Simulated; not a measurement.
# Cr2O2Br4Nd2, PBE: a self-consistent calculation at fixed positions

Program: an electronic-structure code (development build), plane waves with its own PAW datasets. The cell is a known structure type with other elements put in, then strained and with its atoms displaced. It was generated, and needn't be a real material.

## Input

Lengths are in Å, energies in eV and positions fractional. Keys for the starting density, mixing and convergence are left out.

```yaml
crystal:
  lattice:
    - [0.089577, -0.051323, 3.944834]
    - [-0.125003, -8.605567, 0.111008]
    - [6.288975, 0.086679, 2.111908]
  atoms:
    - { symbol: Cr, position: [0.494368, 0.47506, 0.021003] }
    - { symbol: Cr, position: [0.023984, 0.99191, 0.006187] }
    - { symbol: O, position: [0.819855, 0.953608, 0.34253] }
    - { symbol: O, position: [0.146961, 0.080743, 0.660087] }
    - { symbol: Br, position: [0.51768, 0.793726, 0.929554] }
    - { symbol: Br, position: [0.463538, 0.193436, 0.066159] }
    - { symbol: Nd, position: [0.260564, 0.795904, 0.488291] }
    - { symbol: Nd, position: [0.719573, 0.201819, 0.528001] }
    - { symbol: Br, position: [0.853772, 0.518595, 0.271145] }
    - { symbol: Br, position: [0.076218, 0.476193, 0.735539] }
kpoints:
  mp_grid: { grid: [5, 2, 3], shift: [0.5, 0.5, 0.0] }
magnetization:
  spin_polarized: false
scf:
  occupations: { method: fermi_dirac }
  lower_state_search: "off"
hamiltonian:
  pseudopotentials: { kind: paw }
  xc: pbe
basis:
  ecutwfc: 420
```

## Result

- Free energy: -33688.0804 eV per cell, -3368.8080 eV per atom (its zero depends on the PAW datasets)
- Energy extrapolated to zero smearing: -33687.2527 eV per cell
- Valence electrons: 96
- k-points at the start of the run: 15
- Spin: not polarised

Electrons near each atom are the smooth valence density's integral over a sphere (radii in Å: Cr 1.40, O 0.95, Br 1.40, Nd 1.40). The spheres may overlap, only waves up to 11 Å⁻¹ are summed, and the values aren't ionic charges.

| Atom | Electrons |
|---|---|
| Cr 1 | 13.30 |
| Cr 2 | 13.13 |
| O 3 | 5.59 |
| O 4 | 5.58 |
| Br 5 | 6.15 |
| Br 6 | 6.20 |
| Nd 7 | 11.44 |
| Nd 8 | 11.51 |
| Br 9 | 6.19 |
| Br 10 | 6.18 |

Long-wave Fourier components of the smooth valence density, as its integral over the cell times exp(-iG·r), in electrons:

| h k l | d, Å | Re | Im |
|---|---|---|---|
| 0 1 0 | 8.600 | 9.57 | -2.58 |
| 0 0 1 | 6.237 | 5.48 | -0.74 |
| 0 1 -1 | 5.131 | -10.4 | -1.73 |
| 0 1 1 | 4.971 | -4.09 | 0.17 |
| 0 2 0 | 4.300 | 15.4 | 2.53 |
| 1 0 1 | 3.808 | 1.01 | -0.18 |
| 1 0 0 | 3.709 | 1.17 | -0.72 |
| 0 2 -1 | 3.597 | 19.6 | 8.65 |
| 1 1 1 | 3.503 | 9.54 | -1.90 |
| 0 2 1 | 3.486 | 26.6 | 0.80 |
| 1 -1 1 | 3.462 | 26.6 | -5.90 |
| 1 1 0 | 3.451 | 26.4 | 0.13 |
| 1 -1 0 | 3.363 | 7.23 | -3.42 |
| 0 0 2 | 3.119 | 26.5 | -4.25 |

This state isn't known to be the ground state.
